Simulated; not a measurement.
# Re2O12Mg2Sr4, PBE: a self-consistent calculation at fixed positions

Program: an electronic-structure code (development build), plane waves with its own PAW datasets. The cell is a slab in vacuum. It was generated, and needn't be a real material.

## Input

Lengths are in Å, energies in eV and positions fractional. Keys for the starting density, mixing and convergence are left out.

```yaml
crystal:
  lattice:
    - [5.677146, 0.0, 0.0]
    - [0.034505, 5.42332, 0.0]
    - [0.0, 0.0, 22.59710495]
  atoms:
    - { symbol: Re, position: [0.364703, 0.363497, 0.45269884] }
    - { symbol: Re, position: [0.870063, 0.871619, 0.62862787] }
    - { symbol: O, position: [0.629147, 0.634163, 0.45468342] }
    - { symbol: O, position: [0.134707, 0.102359, 0.62883111] }
    - { symbol: O, position: [0.61479, 0.122125, 0.45851485] }
    - { symbol: O, position: [0.084301, 0.610432, 0.63330671] }
    - { symbol: O, position: [0.137092, 0.12092, 0.45566101] }
    - { symbol: O, position: [0.642322, 0.617506, 0.63072751] }
    - { symbol: O, position: [0.138612, 0.614081, 0.46071779] }
    - { symbol: O, position: [0.629758, 0.108329, 0.63253824] }
    - { symbol: Mg, position: [0.883351, 0.879001, 0.45444994] }
    - { symbol: Mg, position: [0.38235, 0.359649, 0.63159088] }
    - { symbol: O, position: [0.373862, 0.370771, 0.36669329] }
    - { symbol: O, position: [0.881064, 0.864383, 0.54281549] }
    - { symbol: O, position: [0.891921, 0.891751, 0.37633737] }
    - { symbol: O, position: [0.377063, 0.370881, 0.54021025] }
    - { symbol: Sr, position: [0.885637, 0.382707, 0.36942031] }
    - { symbol: Sr, position: [0.407378, 0.873811, 0.5431044] }
    - { symbol: Sr, position: [0.366788, 0.879915, 0.37004852] }
    - { symbol: Sr, position: [0.896814, 0.347074, 0.5470618] }
kpoints:
  mp_grid: { grid: [3, 4, 1], shift: [0.5, 0.5, 0.0] }
magnetization:
  spin_polarized: false
scf:
  occupations: { method: fermi_dirac }
hamiltonian:
  pseudopotentials: { kind: paw }
  xc: pbe
basis:
  ecutwfc: 420
efield:
  axis: 3
  dipole_correction: true
```

## Result

- Free energy: -46583.3671 eV per cell, -2329.1684 eV per atom (its zero depends on the PAW datasets)
- Energy extrapolated to zero smearing: -46583.1968 eV per cell
- Valence electrons: 162
- k-points at the start of the run: 6
- Spin: not polarised

Electrons near each atom are the smooth valence density's integral over a sphere (radii in Å: Re 1.40, O 0.95, Mg 1.40, Sr 1.40). The spheres may overlap, only waves up to 11 Å⁻¹ are summed, and the values aren't ionic charges.

| Atom | Electrons |
|---|---|
| Re 1 | 14.63 |
| Re 2 | 14.49 |
| O 3 | 5.67 |
| O 4 | 5.69 |
| O 5 | 5.74 |
| O 6 | 5.70 |
| O 7 | 5.80 |
| O 8 | 5.71 |
| O 9 | 5.76 |
| O 10 | 5.74 |
| Mg 11 | 10.70 |
| Mg 12 | 9.65 |
| O 13 | 5.67 |
| O 14 | 5.71 |
| O 15 | 5.64 |
| O 16 | 5.72 |
| Sr 17 | 8.00 |
| Sr 18 | 8.06 |
| Sr 19 | 8.01 |
| Sr 20 | 8.06 |

Long-wave Fourier components of the smooth valence density, as its integral over the cell times exp(-iG·r), in electrons:

| h k l | d, Å | Re | Im |
|---|---|---|---|
| 0 0 1 | 22.597 | -132 | 7.75 |
| 0 0 2 | 11.299 | 61.3 | -7.56 |
| 0 0 3 | 7.532 | 7.49 | -2.97 |
| 1 0 0 | 5.677 | 1.68 | -0.35 |
| 0 0 4 | 5.649 | -38.5 | 18.7 |
| 1 0 1 | 5.506 | -5.97 | 3.43 |
| 1 0 -1 | 5.506 | 4.63 | -1.29 |
| 0 1 0 | 5.423 | 3.07 | -1.49 |
| 0 1 1 | 5.274 | -5.00 | 4.14 |
| 0 1 -1 | 5.274 | 0.44 | -0.78 |
| 1 0 2 | 5.073 | 5.83 | -6.06 |
| 1 0 -2 | 5.073 | -9.12 | 0.67 |
| 0 1 2 | 4.889 | 4.02 | -5.42 |
| 0 1 -2 | 4.889 | -3.27 | 1.36 |

This state isn't known to be the ground state.
